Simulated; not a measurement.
# HoBa7F16, LDA +U: a self-consistent calculation at fixed positions

Program: an electronic-structure code (development build), plane waves with its own PAW datasets. The cell is a crystal's, with a point defect. It was generated, and needn't be a real material.

## Input

Lengths are in Å, energies in eV and positions fractional. Keys for the starting density, mixing and convergence are left out.

```yaml
crystal:
  lattice:
    - [0.0, 6.25763908, 6.25763908]
    - [6.25763908, 0.0, 6.25763908]
    - [6.25763908, 6.25763908, 0.0]
  atoms:
    - { symbol: Ho, position: [0.0, 0.0, 0.0], spin: 4.0 }
    - { symbol: Ba, position: [0.0, 0.0, 0.5] }
    - { symbol: Ba, position: [0.0, 0.5, 0.0] }
    - { symbol: Ba, position: [0.0, 0.5, 0.5] }
    - { symbol: Ba, position: [0.5, 0.0, 0.0] }
    - { symbol: Ba, position: [0.5, 0.0, 0.5] }
    - { symbol: Ba, position: [0.5, 0.5, 0.0] }
    - { symbol: Ba, position: [0.5, 0.5, 0.5] }
    - { symbol: F, position: [0.128801263, 0.128801263, 0.128801263] }
    - { symbol: F, position: [0.128801263, 0.128801263, 0.61359621] }
    - { symbol: F, position: [0.128801263, 0.61359621, 0.128801263] }
    - { symbol: F, position: [0.125, 0.625, 0.625] }
    - { symbol: F, position: [0.61359621, 0.128801263, 0.128801263] }
    - { symbol: F, position: [0.625, 0.125, 0.625] }
    - { symbol: F, position: [0.625, 0.625, 0.125] }
    - { symbol: F, position: [0.625, 0.625, 0.625] }
    - { symbol: F, position: [0.375, 0.375, 0.375] }
    - { symbol: F, position: [0.375, 0.375, 0.875] }
    - { symbol: F, position: [0.375, 0.875, 0.375] }
    - { symbol: F, position: [0.38640379, 0.871198737, 0.871198737] }
    - { symbol: F, position: [0.875, 0.375, 0.375] }
    - { symbol: F, position: [0.871198737, 0.38640379, 0.871198737] }
    - { symbol: F, position: [0.871198737, 0.871198737, 0.38640379] }
    - { symbol: F, position: [0.871198737, 0.871198737, 0.871198737] }
kpoints:
  mp_grid: { grid: [3, 3, 3], shift: [0.0, 0.0, 0.0] }
magnetization:
  spin_polarized: true
scf:
  occupations: { method: fermi_dirac }
hamiltonian:
  pseudopotentials: { kind: paw }
  xc: lda
  hubbard:
    projectors: all-electron-ortho-atomic
    sites: [{ species: Ho, l: f, u_eff: 6.8 }]
basis:
  ecutwfc: 420
total_charge: 1
```

## Result

- Free energy: -64307.6676 eV per cell, -2679.4861 eV per atom (its zero depends on the PAW datasets)
- Energy extrapolated to zero smearing: -64307.6481 eV per cell
- Valence electrons: 202
- k-points at the start of the run: 14 (the crystal's symmetry wasn't imposed)
- Spin: collinear

Electrons near each atom are the smooth valence density's integral over a sphere (radii in Å: Ho 1.40, Ba 1.40, F 0.96). The spheres may overlap, only waves up to 11 Å⁻¹ are summed, and the values aren't ionic charges. The spin moments are the program's own, from other spheres that don't overlap.

| Atom | Electrons | Spin moment, μB |
|---|---|---|
| Ho 1 | 18.19 | 3.95 |
| Ba 2 | 7.33 | 0.00 |
| Ba 3 | 7.33 | 0.00 |
| Ba 4 | 7.33 | 0.00 |
| Ba 5 | 7.33 | 0.00 |
| Ba 6 | 7.33 | 0.00 |
| Ba 7 | 7.33 | 0.00 |
| Ba 8 | 7.33 | 0.00 |
| F 9 | 6.64 | 0.00 |
| F 10 | 6.64 | 0.00 |
| F 11 | 6.64 | 0.00 |
| F 12 | 6.66 | 0.00 |
| F 13 | 6.64 | 0.00 |
| F 14 | 6.66 | 0.00 |
| F 15 | 6.66 | 0.00 |
| F 16 | 6.66 | 0.00 |
| F 17 | 6.66 | 0.00 |
| F 18 | 6.66 | 0.00 |
| F 19 | 6.66 | 0.00 |
| F 20 | 6.64 | 0.00 |
| F 21 | 6.66 | 0.00 |
| F 22 | 6.64 | 0.00 |
| F 23 | 6.64 | 0.00 |
| F 24 | 6.64 | 0.00 |

Eigenvalues of the Hubbard occupation matrices (spin up; spin down):

- Ho 1 4f: 1.00 1.00 1.00 1.00 1.00 1.00 1.00; 0.01 0.01 0.01 0.04 1.00 1.00 1.00

Long-wave Fourier components of the smooth valence density, as its integral over the cell times exp(-iG·r), in electrons:

| h k l | d, Å | Re | Im |
|---|---|---|---|
| 0 0 1 | 7.226 | 9.09 | 0.00 |
| 0 1 0 | 7.226 | 9.09 | 0.00 |
| 1 0 0 | 7.226 | 9.09 | 0.00 |
| 1 1 1 | 7.226 | 9.09 | 0.00 |
| 0 1 1 | 6.258 | 7.96 | 0.00 |
| 1 0 1 | 6.258 | 7.96 | 0.00 |
| 1 1 0 | 6.258 | 7.96 | 0.00 |
| 0 1 -1 | 4.425 | 10.4 | 0.00 |
| 1 0 -1 | 4.425 | 10.4 | 0.00 |
| 1 1 2 | 4.425 | 10.4 | 0.00 |
| 1 2 1 | 4.425 | 10.4 | 0.00 |
| 1 -1 0 | 4.425 | 10.4 | 0.00 |
| 2 1 1 | 4.425 | 10.4 | 0.00 |
| 0 1 2 | 3.773 | 9.96 | 0.00 |

This state isn't known to be the ground state. An open f shell has many self-consistent states, and a run often ends in a higher one.
